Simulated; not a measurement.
# Tb2Ge6Cr2, a composed functional: a self-consistent calculation at fixed positions

Program: an electronic-structure code (development build), plane waves with its own PAW datasets. The cell is a known structure type with other elements put in, then strained and with its atoms displaced. It was generated, and needn't be a real material.

## Input

Lengths are in Å, energies in eV and positions fractional. Keys for the starting density, mixing and convergence are left out.

```yaml
crystal:
  lattice:
    - [6.086574, 0.144077, 0.053283]
    - [-2.918512, 5.144594, 0.045948]
    - [0.049499, 0.077868, 5.827229]
  atoms:
    - { symbol: Tb, position: [0.326241, 0.673275, 0.743704] }
    - { symbol: Tb, position: [0.66995, 0.309324, 0.265531] }
    - { symbol: Ge, position: [0.206603, 0.440475, 0.234661] }
    - { symbol: Ge, position: [0.812819, 0.190557, 0.714835] }
    - { symbol: Ge, position: [0.615305, 0.783384, 0.242093] }
    - { symbol: Ge, position: [0.843904, 0.634536, 0.711652] }
    - { symbol: Ge, position: [0.186195, 0.814769, 0.228425] }
    - { symbol: Ge, position: [0.398249, 0.189869, 0.733964] }
    - { symbol: Cr, position: [0.009676, 0.01451, 0.962987] }
    - { symbol: Cr, position: [0.006167, 0.983689, 0.503397] }
kpoints:
  mp_grid: { grid: [4, 4, 3], shift: [0.5, 0.0, 0.0] }
magnetization:
  spin_polarized: false
scf:
  occupations: { method: gaussian, width: 0.1402 }
  lower_state_search: "off"
hamiltonian:
  pseudopotentials: { kind: paw }
  xc: { exchange: rpw86, correlation: pbe }
basis:
  ecutwfc: 420
```

## Result

- Free energy: -52767.2470 eV per cell, -5276.7247 eV per atom (its zero depends on the PAW datasets)
- Energy extrapolated to zero smearing: -52767.1291 eV per cell
- Valence electrons: 150
- k-points at the start of the run: 24
- Spin: not polarised

Electrons near each atom are the smooth valence density's integral over a sphere (radii in Å: Tb 1.40, Ge 1.40, Cr 1.40). The spheres may overlap, only waves up to 11 Å⁻¹ are summed, and the values aren't ionic charges.

| Atom | Electrons |
|---|---|
| Tb 1 | 16.94 |
| Tb 2 | 16.90 |
| Ge 3 | 13.25 |
| Ge 4 | 13.28 |
| Ge 5 | 13.13 |
| Ge 6 | 13.33 |
| Ge 7 | 13.29 |
| Ge 8 | 13.16 |
| Cr 9 | 13.53 |
| Cr 10 | 13.77 |

Long-wave Fourier components of the smooth valence density, as its integral over the cell times exp(-iG·r), in electrons:

| h k l | d, Å | Re | Im |
|---|---|---|---|
| 0 0 1 | 5.825 | -6.04 | 2.70 |
| 1 0 0 | 5.364 | 10.1 | -2.19 |
| 0 1 0 | 5.211 | 8.07 | 4.51 |
| 1 -1 0 | 5.147 | 1.39 | -1.70 |
| 1 0 1 | 4.002 | -1.56 | -1.36 |
| 0 1 1 | 3.936 | 4.82 | 7.37 |
| 1 0 -1 | 3.892 | 0.74 | -12.1 |
| 1 -1 1 | 3.858 | 5.38 | 7.36 |
| 1 -1 -1 | 3.856 | -3.14 | 2.37 |
| 0 1 -1 | 3.833 | -3.62 | -4.30 |
| 1 1 0 | 3.080 | 30.3 | 6.41 |
| 2 -1 0 | 3.040 | 25.8 | -1.78 |
| 1 -2 0 | 2.957 | 28.4 | -12.2 |
| 0 0 2 | 2.913 | -59.3 | -10.7 |

This state isn't known to be the ground state.
